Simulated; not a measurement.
# In4Sb8Se16Br4, a composed functional: a self-consistent calculation at fixed positions

Program: an electronic-structure code (development build), plane waves with its own PAW datasets. The cell is a slab in vacuum. It was generated, and needn't be a real material.

## Input

Lengths are in Å, energies in eV and positions fractional. Keys for the starting density, mixing and convergence are left out.

```yaml
crystal:
  lattice:
    - [10.569794, 0.0, 0.0]
    - [-4.669189, 10.569595, 0.0]
    - [0.0, 0.0, 18.637534]
  atoms:
    - { symbol: In, position: [0.012513, 0.360874, 0.172057] }
    - { symbol: In, position: [0.915773, 0.281143, 0.36352] }
    - { symbol: In, position: [0.861351, 0.541687, 0.06608] }
    - { symbol: In, position: [0.751952, 0.454035, 0.256811] }
    - { symbol: Sb, position: [0.273808, 0.187108, 0.069241] }
    - { symbol: Sb, position: [0.169355, 0.099218, 0.26238] }
    - { symbol: Sb, position: [0.60457, 0.711573, 0.162592] }
    - { symbol: Sb, position: [0.495891, 0.631414, 0.353633] }
    - { symbol: Sb, position: [0.236802, 0.840709, 0.137321] }
    - { symbol: Sb, position: [0.140069, 0.763766, 0.329948] }
    - { symbol: Sb, position: [0.636935, 0.063093, 0.097508] }
    - { symbol: Sb, position: [0.53697, 0.971405, 0.289238] }
    - { symbol: Se, position: [0.973713, 0.572204, 0.186335] }
    - { symbol: Se, position: [0.874285, 0.48744, 0.379943] }
    - { symbol: Se, position: [0.901438, 0.329283, 0.045574] }
    - { symbol: Se, position: [0.79604, 0.244922, 0.238503] }
    - { symbol: Se, position: [0.478343, 0.846672, 0.055724] }
    - { symbol: Se, position: [0.372627, 0.761358, 0.24897] }
    - { symbol: Se, position: [0.397505, 0.057704, 0.177476] }
    - { symbol: Se, position: [0.295804, 0.966629, 0.372378] }
    - { symbol: Se, position: [0.158106, 0.960895, 0.033701] }
    - { symbol: Se, position: [0.058622, 0.877406, 0.228936] }
    - { symbol: Se, position: [0.816162, 0.021477, 0.008295] }
    - { symbol: Se, position: [0.719538, 0.944501, 0.198749] }
    - { symbol: Se, position: [0.05658, 0.142922, 0.149529] }
    - { symbol: Se, position: [0.954004, 0.06365, 0.344546] }
    - { symbol: Se, position: [0.815474, 0.747542, 0.086381] }
    - { symbol: Se, position: [0.717847, 0.670699, 0.275124] }
    - { symbol: Br, position: [0.273343, 0.491606, 0.102166] }
    - { symbol: Br, position: [0.174188, 0.40586, 0.297182] }
    - { symbol: Br, position: [0.606301, 0.409587, 0.13234] }
    - { symbol: Br, position: [0.501378, 0.322863, 0.321524] }
kpoints:
  mp_grid: { grid: [2, 2, 1], shift: [0.0, 0.0, 0.0] }
magnetization:
  spin_polarized: false
scf:
  occupations: { method: fermi_dirac }
  lower_state_search: "off"
hamiltonian:
  pseudopotentials: { kind: paw }
  xc: { exchange: { b88: 0.48, rpbe: 0.52 }, correlation: lda }
basis:
  ecutwfc: 420
```

## Result

- Free energy: -174710.0667 eV per cell, -5459.6896 eV per atom (its zero depends on the PAW datasets)
- Energy extrapolated to zero smearing: -174709.8062 eV per cell
- Valence electrons: 456
- k-points at the start of the run: 4
- Spin: not polarised

Electrons near each atom are the smooth valence density's integral over a sphere (radii in Å: In 1.40, Sb 1.40, Se 1.40, Br 1.40). The spheres may overlap, only waves up to 11 Å⁻¹ are summed, and the values aren't ionic charges.

| Atom | Electrons |
|---|---|
| In 1 | 11.52 |
| In 2 | 11.40 |
| In 3 | 11.46 |
| In 4 | 11.54 |
| Sb 5 | 12.99 |
| Sb 6 | 13.13 |
| Sb 7 | 13.12 |
| Sb 8 | 12.86 |
| Sb 9 | 13.06 |
| Sb 10 | 13.06 |
| Sb 11 | 13.04 |
| Sb 12 | 13.02 |
| Se 13 | 15.25 |
| Se 14 | 15.00 |
| Se 15 | 14.95 |
| Se 16 | 15.25 |
| Se 17 | 15.00 |
| Se 18 | 15.09 |
| Se 19 | 15.09 |
| Se 20 | 15.10 |
| Se 21 | 15.03 |
| Se 22 | 15.20 |
| Se 23 | 14.73 |
| Se 24 | 15.11 |
| Se 25 | 15.09 |
| Se 26 | 14.95 |
| Se 27 | 15.01 |
| Se 28 | 15.10 |
| Br 29 | 6.06 |
| Br 30 | 6.11 |
| Br 31 | 6.15 |
| Br 32 | 6.07 |

Long-wave Fourier components of the smooth valence density, as its integral over the cell times exp(-iG·r), in electrons:

| h k l | d, Å | Re | Im |
|---|---|---|---|
| 0 0 1 | 18.637 | 108 | -329 |
| 0 1 0 | 10.570 | 60.9 | 21.6 |
| 1 0 0 | 9.668 | 46.3 | 28.5 |
| 0 0 2 | 9.319 | -93.2 | -68.9 |
| 1 -1 0 | 9.229 | -36.7 | -7.44 |
| 0 1 1 | 9.194 | 59.9 | -31.6 |
| 0 1 -1 | 9.194 | 16.5 | 35.4 |
| 1 0 1 | 8.582 | 27.1 | -10.5 |
| 1 0 -1 | 8.582 | -4.83 | 42.5 |
| 1 -1 1 | 8.271 | -8.99 | 37.2 |
| 1 -1 -1 | 8.271 | 11.5 | -18.8 |
| 0 1 2 | 6.990 | 8.07 | -40.8 |
| 0 1 -2 | 6.990 | -1.21 | 3.53 |
| 1 0 2 | 6.710 | 13.0 | -0.64 |

This state isn't known to be the ground state.
